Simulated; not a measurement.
# O6Fe2La2, PBE: a self-consistent calculation at fixed positions

Program: an electronic-structure code (development build), plane waves with its own PAW datasets. The cell is a known structure type with other elements put in, at an estimated volume. It was generated, and needn't be a real material.

## Input

Lengths are in Å, energies in eV and positions fractional. Keys for the starting density, mixing and convergence are left out.

```yaml
crystal:
  lattice:
    - [7.812856, 0.0, 0.0]
    - [0.0, 3.906428, 0.0]
    - [0.0, 0.0, 3.906428]
  atoms:
    - { symbol: O, position: [0.25, 0.5, 0.0] }
    - { symbol: O, position: [0.75, 0.5, 0.0] }
    - { symbol: O, position: [0.0, 0.5, 0.5] }
    - { symbol: O, position: [0.5, 0.5, 0.5] }
    - { symbol: O, position: [0.25, 0.0, 0.5] }
    - { symbol: O, position: [0.75, 0.0, 0.5] }
    - { symbol: Fe, position: [0.25, 0.5, 0.5], spin: 4.0 }
    - { symbol: Fe, position: [0.75, 0.5, 0.5], spin: 4.0 }
    - { symbol: La, position: [0.0, 0.0, 0.0] }
    - { symbol: La, position: [0.5, 0.0, 0.0] }
kpoints:
  mp_grid: { grid: [3, 5, 5], shift: [0.0, 0.5, 0.5] }
magnetization:
  spin_polarized: true
scf:
  occupations: { method: fermi_dirac }
hamiltonian:
  pseudopotentials: { kind: paw }
  xc: pbe
basis:
  ecutwfc: 420
```

## Result

- Free energy: -24874.4952 eV per cell, -2487.4495 eV per atom (its zero depends on the PAW datasets)
- Energy extrapolated to zero smearing: -24874.4101 eV per cell
- Valence electrons: 90
- k-points at the start of the run: 12
- Spin: collinear
- Total spin moment of the cell: about 6.4 μB

Electrons near each atom are the smooth valence density's integral over a sphere (radii in Å: O 0.95, Fe 1.40, La 1.40). The spheres may overlap, only waves up to 11 Å⁻¹ are summed, and the values aren't ionic charges. The spin moments are the program's own, from other spheres that don't overlap.

| Atom | Electrons | Spin moment, μB |
|---|---|---|
| O 1 | 5.68 | 0.08 |
| O 2 | 5.68 | 0.08 |
| O 3 | 5.69 | 0.10 |
| O 4 | 5.69 | 0.10 |
| O 5 | 5.68 | 0.08 |
| O 6 | 5.68 | 0.08 |
| Fe 7 | 16.55 | 2.67 |
| Fe 8 | 16.55 | 2.67 |
| La 9 | 8.08 | 0.00 |
| La 10 | 8.08 | 0.00 |

Long-wave Fourier components of the smooth valence density, as the integral over the cell of the density times exp(-iG·r), in electrons:

| h k l | d, Å | Re | Im |
|---|---|---|---|
| 0 0 1 | 3.906 | -24.2 | 0.00 |
| 0 1 0 | 3.906 | -24.2 | 0.00 |
| 2 0 0 | 3.906 | -24.2 | 0.00 |
| 0 1 1 | 2.762 | 19.9 | 0.00 |
| 0 1 -1 | 2.762 | 19.9 | 0.00 |
| 2 0 1 | 2.762 | 19.9 | 0.00 |
| 2 0 -1 | 2.762 | 19.9 | 0.00 |
| 2 1 0 | 2.762 | 19.9 | 0.00 |
| 2 -1 0 | 2.762 | 19.9 | 0.00 |
| 2 1 1 | 2.255 | 6.77 | 0.00 |
| 2 1 -1 | 2.255 | 6.77 | 0.00 |
| 2 -1 1 | 2.255 | 6.77 | 0.00 |
| 2 -1 -1 | 2.255 | 6.77 | 0.00 |
| 0 0 2 | 1.953 | 36.3 | 0.00 |

This state isn't known to be the ground state.
